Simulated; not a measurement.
# B2N3Ce3Ni2, PBE: a self-consistent calculation at fixed positions

Program: an electronic-structure code (development build), plane waves with its own PAW datasets. The cell is disordered. It was generated, and needn't be a real material.

## Input

Lengths are in Å, energies in eV and positions fractional. Keys for the starting density, mixing and convergence are left out.

```yaml
crystal:
  lattice:
    - [5.572211, -0.819719, -0.84923]
    - [-0.072123, 4.723479, -0.479673]
    - [0.557994, -0.500297, 5.411774]
  atoms:
    - { symbol: B, position: [0.373461, 0.768188, 0.961917] }
    - { symbol: B, position: [0.890298, 0.970024, 0.028218] }
    - { symbol: "N", position: [0.632918, 0.806816, 0.148228] }
    - { symbol: "N", position: [0.705013, 0.888697, 0.752015] }
    - { symbol: Ce, position: [0.829392, 0.412846, 0.859784] }
    - { symbol: Ce, position: [0.965101, 0.754916, 0.419313] }
    - { symbol: "N", position: [0.394188, 0.954424, 0.268747] }
    - { symbol: Ce, position: [0.31666, 0.352533, 0.594355] }
    - { symbol: Ni, position: [0.710237, 0.202714, 0.352766] }
    - { symbol: Ni, position: [0.219393, 0.273466, 0.089363] }
kpoints:
  mp_grid: { grid: [3, 4, 4], shift: [0.5, 0.5, 0.0] }
magnetization:
  spin_polarized: false
scf:
  occupations: { method: fermi_dirac }
  lower_state_search: "off"
hamiltonian:
  pseudopotentials: { kind: paw }
  xc: pbe
basis:
  ecutwfc: 420
```

## Result

- Free energy: -32866.9029 eV per cell, -3286.6903 eV per atom (its zero depends on the PAW datasets)
- Energy extrapolated to zero smearing: -32866.6928 eV per cell
- Valence electrons: 93
- k-points at the start of the run: 24
- Spin: not polarised

Electrons near each atom are the smooth valence density's integral over a sphere (radii in Å: B 1.15, N 1.02, Ce 1.40, Ni 1.38). The spheres may overlap, only waves up to 11 Å⁻¹ are summed, and the values aren't ionic charges.

| Atom | Electrons |
|---|---|
| B 1 | 2.73 |
| B 2 | 3.03 |
| N 3 | 4.93 |
| N 4 | 4.74 |
| Ce 5 | 9.63 |
| Ce 6 | 9.58 |
| N 7 | 4.83 |
| Ce 8 | 9.60 |
| Ni 9 | 18.10 |
| Ni 10 | 17.64 |

Long-wave Fourier components of the smooth valence density, as its integral over the cell times exp(-iG·r), in electrons:

| h k l | d, Å | Re | Im |
|---|---|---|---|
| 1 0 0 | 5.626 | 0.95 | 6.16 |
| 0 0 1 | 5.350 | 1.52 | -17.7 |
| 0 1 0 | 4.605 | 2.27 | -22.9 |
| 1 0 -1 | 4.007 | 2.37 | -14.8 |
| 0 1 -1 | 3.896 | 6.97 | 7.75 |
| 1 -1 0 | 3.864 | 1.48 | 5.28 |
| 1 0 1 | 3.759 | 2.45 | -9.59 |
| 1 -1 1 | 3.334 | 12.7 | 15.0 |
| 1 1 0 | 3.323 | -11.8 | 9.08 |
| 0 1 1 | 3.189 | -13.1 | -11.8 |
| 1 1 -1 | 3.086 | -19.4 | -14.6 |
| 1 -1 -1 | 2.963 | 13.6 | 2.88 |
| 2 0 0 | 2.813 | -27.2 | -2.50 |
| 0 0 2 | 2.675 | -0.22 | 2.24 |

This state isn't known to be the ground state.
